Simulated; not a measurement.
# Cs4Si2P4, RPBE: a self-consistent calculation at fixed positions

Program: an electronic-structure code (development build), plane waves with its own PAW datasets. The cell is a slab in vacuum. It was generated, and needn't be a real material.

## Input

Lengths are in Å, energies in eV and positions fractional. Keys for the starting density, mixing and convergence are left out.

```yaml
crystal:
  lattice:
    - [6.418655, 0.0, 0.0]
    - [-3.195278, -8.303622, 0.0]
    - [0.0, 0.0, 14.858988]
  atoms:
    - { symbol: Cs, position: [0.299009, 0.633819, 0.060485] }
    - { symbol: Cs, position: [0.624726, 0.242425, 0.061611] }
    - { symbol: Cs, position: [0.635823, 0.318334, 0.373346] }
    - { symbol: Cs, position: [0.070537, 0.102771, 0.198432] }
    - { symbol: Si, position: [0.605086, 0.72735, 0.273248] }
    - { symbol: Si, position: [0.158256, 0.72147, 0.281859] }
    - { symbol: P, position: [0.892307, 0.769892, 0.410259] }
    - { symbol: P, position: [0.790473, 0.633508, 0.169451] }
    - { symbol: P, position: [0.465598, 0.910764, 0.258195] }
    - { symbol: P, position: [0.227676, 0.501348, 0.320768] }
kpoints:
  mp_grid: { grid: [3, 2, 1], shift: [0.5, 0.5, 0.0] }
magnetization:
  spin_polarized: false
scf:
  occupations: { method: fermi_dirac, width: 0.0199 }
  lower_state_search: "off"
hamiltonian:
  pseudopotentials: { kind: paw }
  xc: rpbe
basis:
  ecutwfc: 420
```

## Result

- Free energy: -27035.7604 eV per cell, -2703.5760 eV per atom (its zero depends on the PAW datasets)
- Energy extrapolated to zero smearing: -27035.7529 eV per cell
- Valence electrons: 64
- k-points at the start of the run: 3
- Spin: not polarised

Electrons near each atom are the smooth valence density's integral over a sphere (radii in Å: Cs 1.40, Si 1.40, P 1.39). The spheres may overlap, only waves up to 11 Å⁻¹ are summed, and the values aren't ionic charges.

| Atom | Electrons |
|---|---|
| Cs 1 | 6.69 |
| Cs 2 | 6.69 |
| Cs 3 | 6.69 |
| Cs 4 | 6.70 |
| Si 5 | 3.42 |
| Si 6 | 3.45 |
| P 7 | 4.06 |
| P 8 | 4.37 |
| P 9 | 4.81 |
| P 10 | 4.40 |

Long-wave Fourier components of the smooth valence density, as its integral over the cell times exp(-iG·r), in electrons:

| h k l | d, Å | Re | Im |
|---|---|---|---|
| 0 0 1 | 14.859 | 6.81 | -44.2 |
| 0 1 0 | 8.304 | -6.15 | 4.03 |
| 0 0 2 | 7.429 | -9.16 | -1.12 |
| 0 1 1 | 7.249 | 4.01 | 0.22 |
| 0 1 -1 | 7.249 | -4.61 | -3.75 |
| 1 0 0 | 5.990 | -4.73 | 1.46 |
| 1 -1 0 | 5.984 | -4.04 | -3.33 |
| 1 0 1 | 5.556 | -3.26 | -2.32 |
| 1 0 -1 | 5.556 | -3.27 | -5.28 |
| 1 -1 1 | 5.551 | -5.18 | 4.59 |
| 1 -1 -1 | 5.551 | -2.87 | 3.99 |
| 0 1 2 | 5.537 | -5.70 | -7.90 |
| 0 1 -2 | 5.537 | -4.52 | -1.52 |
| 0 0 3 | 4.953 | 7.22 | -6.09 |

This state isn't known to be the ground state.
